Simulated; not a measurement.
# Zr2I8, PBE: a self-consistent calculation at fixed positions

Program: an electronic-structure code (development build), plane waves with its own PAW datasets. The cell is a known structure type with other elements put in, at an estimated volume. It was generated, and needn't be a real material.

## Input

Lengths are in Å, energies in eV and positions fractional. Keys for the starting density, mixing and convergence are left out.

```yaml
crystal:
  lattice:
    - [6.810448, 4.131032, 0.0]
    - [6.810448, -4.131032, 0.0]
    - [0.069026, 0.0, -7.32358]
  atoms:
    - { symbol: Zr, position: [0.152, 0.848, 0.75] }
    - { symbol: Zr, position: [0.848, 0.152, 0.25] }
    - { symbol: I, position: [0.241, 0.005, 0.086] }
    - { symbol: I, position: [0.995, 0.759, 0.414] }
    - { symbol: I, position: [0.759, 0.995, 0.914] }
    - { symbol: I, position: [0.005, 0.241, 0.586] }
    - { symbol: I, position: [0.248, 0.484, 0.9] }
    - { symbol: I, position: [0.516, 0.752, 0.6] }
    - { symbol: I, position: [0.752, 0.516, 0.1] }
    - { symbol: I, position: [0.484, 0.248, 0.4] }
kpoints:
  mp_grid: { grid: [3, 3, 3], shift: [0.0, 0.0, 0.0] }
magnetization:
  spin_polarized: false
scf:
  occupations: { method: fermi_dirac, width: 0.0421 }
  lower_state_search: "off"
hamiltonian:
  pseudopotentials: { kind: paw }
  xc: pbe
basis:
  ecutwfc: 420
```

## Result

- Free energy: -68479.6869 eV per cell, -6847.9687 eV per atom (its zero depends on the PAW datasets)
- Energy extrapolated to zero smearing: -68479.6869 eV per cell
- Valence electrons: 160
- k-points at the start of the run: 10
- Spin: not polarised

Electrons near each atom are the smooth valence density's integral over a sphere (radii in Å: Zr 1.40, I 1.40). The spheres may overlap, only waves up to 11 Å⁻¹ are summed, and the values aren't ionic charges.

| Atom | Electrons |
|---|---|
| Zr 1 | 9.73 |
| Zr 2 | 9.73 |
| I 3 | 15.08 |
| I 4 | 15.08 |
| I 5 | 15.08 |
| I 6 | 15.08 |
| I 7 | 15.07 |
| I 8 | 15.07 |
| I 9 | 15.07 |
| I 10 | 15.07 |

Long-wave Fourier components of the smooth valence density, as the integral over the cell of the density times exp(-iG·r), in electrons:

| h k l | d, Å | Re | Im |
|---|---|---|---|
| 0 1 0 | 7.064 | 13.8 | 0.00 |
| 1 0 0 | 7.064 | 13.8 | 0.00 |
| 1 1 0 | 6.810 | 14.8 | 0.00 |
| 0 1 1 | 5.097 | -15.7 | 0.00 |
| 1 0 1 | 5.097 | 15.7 | 0.00 |
| 0 1 -1 | 5.072 | 14.9 | 0.00 |
| 1 0 -1 | 5.072 | -14.9 | 0.00 |
| 1 -1 0 | 4.131 | 3.58 | 0.00 |
| 1 2 0 | 3.979 | 13.6 | 0.00 |
| 2 1 0 | 3.979 | 13.6 | 0.00 |
| 0 0 2 | 3.662 | 22.5 | 0.00 |
| 1 -1 1 | 3.598 | -37.9 | 0.00 |
| 1 -1 -1 | 3.598 | 37.9 | 0.00 |
| 0 2 0 | 3.532 | -4.86 | 0.00 |

This state isn't known to be the ground state.
